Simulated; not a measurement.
# In5YbRh, r2SCAN +U: a self-consistent calculation at fixed positions

Program: an electronic-structure code (development build), plane waves with its own PAW datasets. The cell is strained, with displaced atoms. It was generated, and needn't be a real material.

## Input

Lengths are in Å, energies in eV and positions fractional. Keys for the starting density, mixing and convergence are left out.

```yaml
crystal:
  lattice:
    - [4.515246, 0.072647, 0.031224]
    - [0.072647, 4.71519, -0.023103]
    - [0.050568, -0.037415, 7.41586]
  atoms:
    - { symbol: In, position: [0.491221, 0.490215, 0.009024] }
    - { symbol: Yb, position: [0.003573, 0.003169, 0.001736] }
    - { symbol: Rh, position: [0.008529, 0.005647, 0.498218] }
    - { symbol: In, position: [0.491375, 0.005289, 0.299166] }
    - { symbol: In, position: [0.987446, 0.486839, 0.295379] }
    - { symbol: In, position: [0.500202, 0.009377, 0.696037] }
    - { symbol: In, position: [0.997094, 0.502923, 0.704147] }
kpoints:
  mp_grid: { grid: [4, 4, 3], shift: [0.5, 0.0, 0.0] }
magnetization:
  spin_polarized: true
scf:
  occupations: { method: fermi_dirac }
hamiltonian:
  pseudopotentials: { kind: paw }
  xc: r2scan
  hubbard:
    projectors: all-electron-ortho-atomic
    sites:
      - { species: Rh, l: d, u_eff: 3.03 }
      - { species: Yb, l: f, u_eff: 6.97 }
basis:
  ecutwfc: 500
```

## Result

- Free energy: -48281.3265 eV per cell, -6897.3324 eV per atom (its zero depends on the PAW datasets)
- Energy extrapolated to zero smearing: -48281.2824 eV per cell
- Valence electrons: 106
- k-points at the start of the run: 24
- Spin: collinear, with every site's spin moment under 0.01 μB

Electrons near each atom are the smooth valence density's integral over a sphere (radii in Å: In 1.40, Yb 1.40, Rh 1.40). The spheres may overlap, only waves up to 11 Å⁻¹ are summed, and the values aren't ionic charges.

| Atom | Electrons |
|---|---|
| In 1 | 11.51 |
| Yb 2 | 22.21 |
| Rh 3 | 16.48 |
| In 4 | 11.57 |
| In 5 | 11.51 |
| In 6 | 11.54 |
| In 7 | 11.48 |

Long-wave Fourier components of the smooth valence density, as its integral over the cell times exp(-iG·r), in electrons:

| h k l | d, Å | Re | Im |
|---|---|---|---|
| 0 0 1 | 7.415 | 4.14 | -1.21 |
| 0 1 0 | 4.713 | 24.2 | -3.11 |
| 1 0 0 | 4.513 | 23.8 | -1.31 |
| 0 1 -1 | 3.996 | -3.39 | -0.09 |
| 0 1 1 | 3.959 | -4.79 | 0.01 |
| 1 0 1 | 3.879 | -2.65 | -0.07 |
| 1 0 -1 | 3.832 | -2.61 | -0.58 |
| 0 0 2 | 3.708 | 10.8 | -1.60 |
| 1 1 0 | 3.312 | 4.50 | -1.83 |
| 1 -1 0 | 3.209 | 4.55 | -1.72 |
| 1 1 1 | 3.028 | 20.6 | 0.67 |
| 1 1 -1 | 3.021 | 24.1 | 2.13 |
| 1 -1 1 | 2.964 | 22.2 | -0.14 |
| 0 1 -2 | 2.929 | 19.9 | -0.64 |

This state isn't known to be the ground state.
